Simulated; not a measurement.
# Ba2CoO6Mo, PBE: a self-consistent calculation at fixed positions

Program: an electronic-structure code (development build), plane waves with its own PAW datasets. The cell is a known structure type with other elements put in, then strained and with its atoms displaced. It was generated, and needn't be a real material.

## Input

Lengths are in Å, energies in eV and positions fractional. Keys for the starting density, mixing and convergence are left out.

```yaml
crystal:
  lattice:
    - [0.055014, 4.011381, 4.156765]
    - [4.155579, -0.021896, 4.233676]
    - [4.089844, 4.022556, 0.043839]
  atoms:
    - { symbol: Ba, position: [0.249901, 0.260134, 0.219148] }
    - { symbol: Ba, position: [0.776146, 0.71587, 0.738915] }
    - { symbol: Co, position: [0.96528, 0.001892, 0.004046] }
    - { symbol: O, position: [0.742254, 0.262693, 0.231724] }
    - { symbol: O, position: [0.242129, 0.743059, 0.2655] }
    - { symbol: O, position: [0.30492, 0.738517, 0.723739] }
    - { symbol: O, position: [0.762764, 0.263714, 0.722074] }
    - { symbol: O, position: [0.239501, 0.248806, 0.803795] }
    - { symbol: O, position: [0.757538, 0.732887, 0.282848] }
    - { symbol: Mo, position: [0.498025, 0.508727, 0.488156] }
kpoints:
  mp_grid: { grid: [4, 4, 4], shift: [0.5, 0.0, 0.5] }
magnetization:
  spin_polarized: false
scf:
  occupations: { method: gaussian, width: 0.1379 }
  lower_state_search: "off"
hamiltonian:
  pseudopotentials: { kind: paw }
  xc: pbe
basis:
  ecutwfc: 420
```

## Result

- Free energy: -25391.1255 eV per cell, -2539.1125 eV per atom (its zero depends on the PAW datasets)
- Energy extrapolated to zero smearing: -25391.0924 eV per cell
- Valence electrons: 87
- k-points at the start of the run: 32
- Spin: not polarised

Electrons near each atom are the smooth valence density's integral over a sphere (radii in Å: Ba 1.40, Co 1.39, O 0.95, Mo 1.40). The spheres may overlap, only waves up to 11 Å⁻¹ are summed, and the values aren't ionic charges.

| Atom | Electrons |
|---|---|
| Ba 1 | 7.43 |
| Ba 2 | 7.42 |
| Co 3 | 16.64 |
| O 4 | 5.63 |
| O 5 | 5.65 |
| O 6 | 5.66 |
| O 7 | 5.66 |
| O 8 | 5.60 |
| O 9 | 5.66 |
| Mo 10 | 13.10 |

Long-wave Fourier components of the smooth valence density, as its integral over the cell times exp(-iG·r), in electrons:

| h k l | d, Å | Re | Im |
|---|---|---|---|
| 0 1 0 | 4.793 | 0.42 | 0.18 |
| 1 1 1 | 4.759 | 4.26 | 2.42 |
| 0 0 1 | 4.694 | 3.99 | -1.29 |
| 1 0 0 | 4.677 | 4.14 | 3.27 |
| 1 1 0 | 4.172 | 22.8 | -0.09 |
| 0 1 1 | 4.094 | 23.4 | -6.00 |
| 1 0 1 | 4.028 | 22.7 | -0.03 |
| 1 2 1 | 2.966 | 17.3 | 4.53 |
| 0 1 -1 | 2.909 | 17.6 | -4.75 |
| 2 1 1 | 2.886 | 15.7 | 5.87 |
| 1 0 -1 | 2.880 | 17.2 | 0.72 |
| 1 -1 0 | 2.875 | 16.8 | 3.07 |
| 1 1 2 | 2.868 | 15.7 | -1.21 |
| 1 2 0 | 2.530 | 5.07 | 2.96 |

This state isn't known to be the ground state.
